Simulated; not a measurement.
# Lu6KSb2, a composed functional: a self-consistent calculation at fixed positions

Program: an electronic-structure code (development build), plane waves with its own PAW datasets. The cell is a known structure type with other elements put in, at an estimated volume. It was generated, and needn't be a real material.

## Input

Lengths are in Å, energies in eV and positions fractional. Keys for the starting density, mixing and convergence are left out.

```yaml
crystal:
  lattice:
    - [4.090159, 7.084361, 0.0]
    - [-4.090159, 7.084361, 0.0]
    - [0.0, 0.0, 4.394795]
  atoms:
    - { symbol: Lu, position: [0.2407, 0.7593, 0.0] }
    - { symbol: Lu, position: [0.7593, 0.0, 0.0] }
    - { symbol: Lu, position: [0.0, 0.2407, 0.0] }
    - { symbol: K, position: [0.0, 0.0, 0.5] }
    - { symbol: Lu, position: [0.6041, 0.3959, 0.5] }
    - { symbol: Lu, position: [0.3959, 0.0, 0.5] }
    - { symbol: Lu, position: [0.0, 0.6041, 0.5] }
    - { symbol: Sb, position: [0.3333, 0.3334, 0.0] }
    - { symbol: Sb, position: [0.6667, 0.6666, 0.0] }
kpoints:
  mp_grid: { grid: [3, 3, 4], shift: [0.0, 0.0, 0.0] }
magnetization:
  spin_polarized: false
scf:
  occupations: { method: fermi_dirac }
  lower_state_search: "off"
hamiltonian:
  pseudopotentials: { kind: paw }
  xc: { exchange: { slater: 0.65, b88: 0.35 }, correlation: pbe }
basis:
  ecutwfc: 420
```

## Result

- Free energy: -101424.1912 eV per cell, -11269.3546 eV per atom (its zero depends on the PAW datasets)
- Energy extrapolated to zero smearing: -101424.0262 eV per cell
- Valence electrons: 189
- k-points at the start of the run: 12
- Spin: not polarised

Electrons near each atom are the smooth valence density's integral over a sphere (radii in Å: Lu 1.40, K 1.40, Sb 1.40). The spheres may overlap, only waves up to 11 Å⁻¹ are summed, and the values aren't ionic charges.

| Atom | Electrons |
|---|---|
| Lu 1 | 22.85 |
| Lu 2 | 22.86 |
| Lu 3 | 22.85 |
| K 4 | 8.26 |
| Lu 5 | 22.71 |
| Lu 6 | 22.71 |
| Lu 7 | 22.71 |
| Sb 8 | 13.16 |
| Sb 9 | 13.16 |

Long-wave Fourier components of the smooth valence density, as its integral over the cell times exp(-iG·r), in electrons:

| h k l | d, Å | Re | Im |
|---|---|---|---|
| 0 1 0 | 7.084 | 6.68 | 0.00 |
| 1 1 0 | 7.084 | 6.69 | 0.00 |
| 1 0 0 | 7.084 | 6.69 | 0.00 |
| 0 0 1 | 4.395 | 16.5 | 0.00 |
| 1 2 0 | 4.090 | -15.5 | -5.97 |
| 1 -1 0 | 4.090 | -15.5 | -5.97 |
| 2 1 0 | 4.090 | -15.5 | 5.97 |
| 0 1 1 | 3.735 | 16.3 | 0.00 |
| 0 1 -1 | 3.735 | 16.3 | 0.00 |
| 1 0 1 | 3.735 | 16.3 | 0.00 |
| 1 0 -1 | 3.735 | 16.3 | 0.00 |
| 1 1 1 | 3.735 | 16.3 | 0.00 |
| 1 1 -1 | 3.735 | 16.3 | 0.00 |
| 0 2 0 | 3.542 | 5.49 | 0.00 |

This state isn't known to be the ground state.
